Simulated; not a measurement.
# Rb2, a composed functional: a self-consistent calculation at fixed positions

Program: an electronic-structure code (development build), plane waves with its own PAW datasets. The system is an isolated atom, molecule or cluster in a periodic box.

## Input

Lengths are in Å, energies in eV and positions fractional. Keys for the starting density, mixing and convergence are left out.

```yaml
crystal:
  lattice:
    - [15.733787, 0.0, 0.0]
    - [0.0, 11.609999, 0.0]
    - [0.0, 0.0, 13.741744]
  atoms:
    - { symbol: Rb, position: [0.377568, 0.963506, 0.881925] }
    - { symbol: Rb, position: [0.060117, 0.829636, 0.669796] }
kpoints:
  mp_grid: { grid: [1, 1, 1], shift: [0.0, 0.0, 0.0] }
magnetization:
  spin_polarized: false
scf:
  occupations: { method: fermi_dirac, width: 0.1026 }
  lower_state_search: "off"
hamiltonian:
  pseudopotentials: { kind: paw }
  xc: { exchange: r2scan, correlation: pbe }
basis:
  ecutwfc: 500
```

## Result

- Free energy: -6553.7991 eV per cell, -3276.8995 eV per atom (its zero depends on the PAW datasets)
- Energy extrapolated to zero smearing: -6553.7731 eV per cell
- Valence electrons: 18
- k-points at the start of the run: 1
- Spin: not polarised

Electrons near each atom are the smooth valence density's integral over a sphere (radii in Å: Rb 1.40). The spheres may overlap, only waves up to 11 Å⁻¹ are summed, and the values aren't ionic charges.

| Atom | Electrons |
|---|---|
| Rb 1 | 7.44 |
| Rb 2 | 7.44 |

Long-wave Fourier components of the smooth valence density, as its integral over the cell times exp(-iG·r), in electrons:

| h k l | d, Å | Re | Im |
|---|---|---|---|
| 1 0 0 | 15.734 | 1.86 | -9.39 |
| 0 0 1 | 13.742 | 2.17 | 13.3 |
| 0 1 0 | 11.610 | 12.0 | 9.13 |
| 1 0 1 | 10.350 | -1.00 | -0.03 |
| 1 0 -1 | 10.350 | -14.4 | -5.38 |
| 1 1 0 | 9.342 | 2.04 | -1.81 |
| 1 -1 0 | 9.342 | -5.84 | -12.0 |
| 0 1 1 | 8.868 | -3.51 | 6.62 |
| 0 1 -1 | 8.868 | 11.0 | -10.5 |
| 2 0 0 | 7.867 | 5.41 | 2.23 |
| 1 1 1 | 7.726 | -5.44 | -4.43 |
| 1 1 -1 | 7.726 | -5.92 | -9.39 |
| 1 -1 1 | 7.726 | 4.10 | -2.90 |
| 1 -1 -1 | 7.726 | -14.4 | 4.33 |

This state isn't known to be the ground state.
